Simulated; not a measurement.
# EuNbO3, r2SCAN: a self-consistent calculation at fixed positions

Program: an electronic-structure code (development build), plane waves with its own PAW datasets. The cell matches entry 1561463 of the Crystallography Open Database, at 1.046 times its volume per atom.

## Input

Lengths are in Å, energies in eV and positions fractional. Keys for the starting density, mixing and convergence are left out.

```yaml
crystal:
  lattice:
    - [4.08888, 0.0, 0.0]
    - [0.0, 4.08888, 0.0]
    - [0.0, 0.0, 4.08888]
  atoms:
    - { symbol: Eu, position: [0.5, 0.5, 0.5] }
    - { symbol: Nb, position: [0.0, 0.0, 0.0] }
    - { symbol: O, position: [0.5, 0.0, 0.0] }
    - { symbol: O, position: [0.0, 0.5, 0.0] }
    - { symbol: O, position: [0.0, 0.0, 0.5] }
kpoints:
  mp_grid: { grid: [5, 5, 5], shift: [0.0, 0.0, 0.0] }
magnetization:
  spin_polarized: false
scf:
  occupations: { method: gaussian, width: 0.1266 }
  lower_state_search: standard
hamiltonian:
  pseudopotentials: { kind: paw }
  xc: r2scan
basis:
  ecutwfc: 500
```

## Result

- Free energy: -15049.2026 eV per cell, -3009.8405 eV per atom (its zero depends on the PAW datasets)
- Energy extrapolated to zero smearing: -15049.1844 eV per cell
- Valence electrons: 48
- k-points at the start of the run: 63 (the crystal's symmetry wasn't imposed)
- Spin: not polarised

Electrons near each atom are the smooth valence density's integral over a sphere (radii in Å: Eu 1.40, Nb 1.40, O 0.95). The spheres may overlap, only waves up to 11 Å⁻¹ are summed, and the values aren't ionic charges.

| Atom | Electrons |
|---|---|
| Eu 1 | 14.67 |
| Nb 2 | 11.85 |
| O 3 | 5.76 |
| O 4 | 5.76 |
| O 5 | 5.76 |

Long-wave Fourier components of the smooth valence density, as its integral over the cell times exp(-iG·r), in electrons:

| h k l | d, Å | Re | Im |
|---|---|---|---|
| 0 0 1 | 4.089 | 1.93 | 0.00 |
| 0 1 0 | 4.089 | 1.93 | 0.00 |
| 1 0 0 | 4.089 | 1.93 | 0.00 |
| 0 1 1 | 2.891 | 11.4 | 0.00 |
| 0 1 -1 | 2.891 | 11.4 | 0.00 |
| 1 0 1 | 2.891 | 11.4 | 0.00 |
| 1 0 -1 | 2.891 | 11.4 | 0.00 |
| 1 1 0 | 2.891 | 11.4 | 0.00 |
| 1 -1 0 | 2.891 | 11.4 | 0.00 |
| 1 1 1 | 2.361 | -13.8 | 0.00 |
| 1 1 -1 | 2.361 | -13.8 | 0.00 |
| 1 -1 1 | 2.361 | -13.8 | 0.00 |
| 1 -1 -1 | 2.361 | -13.8 | 0.00 |
| 0 0 2 | 2.044 | 19.5 | 0.00 |

This state isn't known to be the ground state.
